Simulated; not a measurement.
# Pd2SrSi2, PBE: a self-consistent calculation at fixed positions

Program: an electronic-structure code (development build), plane waves with its own PAW datasets. The cell is a known structure type with other elements put in, then strained and with its atoms displaced. It was generated, and needn't be a real material.

## Input

Lengths are in Å, energies in eV and positions fractional. Keys for the starting density, mixing and convergence are left out.

```yaml
crystal:
  lattice:
    - [-0.106896, 4.124399, -0.053128]
    - [4.186385, -0.106896, 0.011338]
    - [2.02659, 2.07039, -4.739567]
  atoms:
    - { symbol: Pd, position: [0.773732, 0.253592, 0.4934] }
    - { symbol: Pd, position: [0.224229, 0.809179, 0.494233] }
    - { symbol: Sr, position: [0.980927, 0.016227, 0.008402] }
    - { symbol: Si, position: [0.348833, 0.325558, 0.3084] }
    - { symbol: Si, position: [0.62181, 0.672673, 0.741257] }
kpoints:
  mp_grid: { grid: [5, 5, 4], shift: [0.5, 0.5, 0.5] }
magnetization:
  spin_polarized: false
scf:
  occupations: { method: fermi_dirac }
  lower_state_search: "off"
hamiltonian:
  pseudopotentials: { kind: paw }
  xc: pbe
basis:
  ecutwfc: 420
```

## Result

- Free energy: -18762.5877 eV per cell, -3752.5175 eV per atom (its zero depends on the PAW datasets)
- Energy extrapolated to zero smearing: -18762.5492 eV per cell
- Valence electrons: 54
- k-points at the start of the run: 50
- Spin: not polarised

Electrons near each atom are the smooth valence density's integral over a sphere (radii in Å: Pd 1.40, Sr 1.40, Si 1.40). The spheres may overlap, only waves up to 11 Å⁻¹ are summed, and the values aren't ionic charges.

| Atom | Electrons |
|---|---|
| Pd 1 | 17.93 |
| Pd 2 | 18.01 |
| Sr 3 | 8.23 |
| Si 4 | 4.71 |
| Si 5 | 3.87 |

Long-wave Fourier components of the smooth valence density, as its integral over the cell times exp(-iG·r), in electrons:

| h k l | d, Å | Re | Im |
|---|---|---|---|
| 0 0 1 | 4.717 | -23.8 | -1.39 |
| 0 1 0 | 3.830 | 8.94 | -1.57 |
| 0 1 1 | 3.817 | -1.71 | 0.27 |
| 1 0 1 | 3.811 | -0.42 | 0.36 |
| 1 0 0 | 3.740 | 7.70 | 0.51 |
| 1 -1 0 | 3.013 | -14.9 | -3.29 |
| 1 1 1 | 2.862 | -15.9 | 3.17 |
| 1 -1 1 | 2.565 | 21.7 | 5.28 |
| 1 0 2 | 2.531 | 7.68 | 0.07 |
| 0 1 -1 | 2.519 | 1.36 | 0.83 |
| 1 -1 -1 | 2.514 | 21.9 | 4.08 |
| 0 1 2 | 2.508 | 7.89 | -1.41 |
| 1 0 -1 | 2.469 | 1.28 | 0.94 |
| 1 1 2 | 2.463 | 22.7 | -2.53 |

This state isn't known to be the ground state.
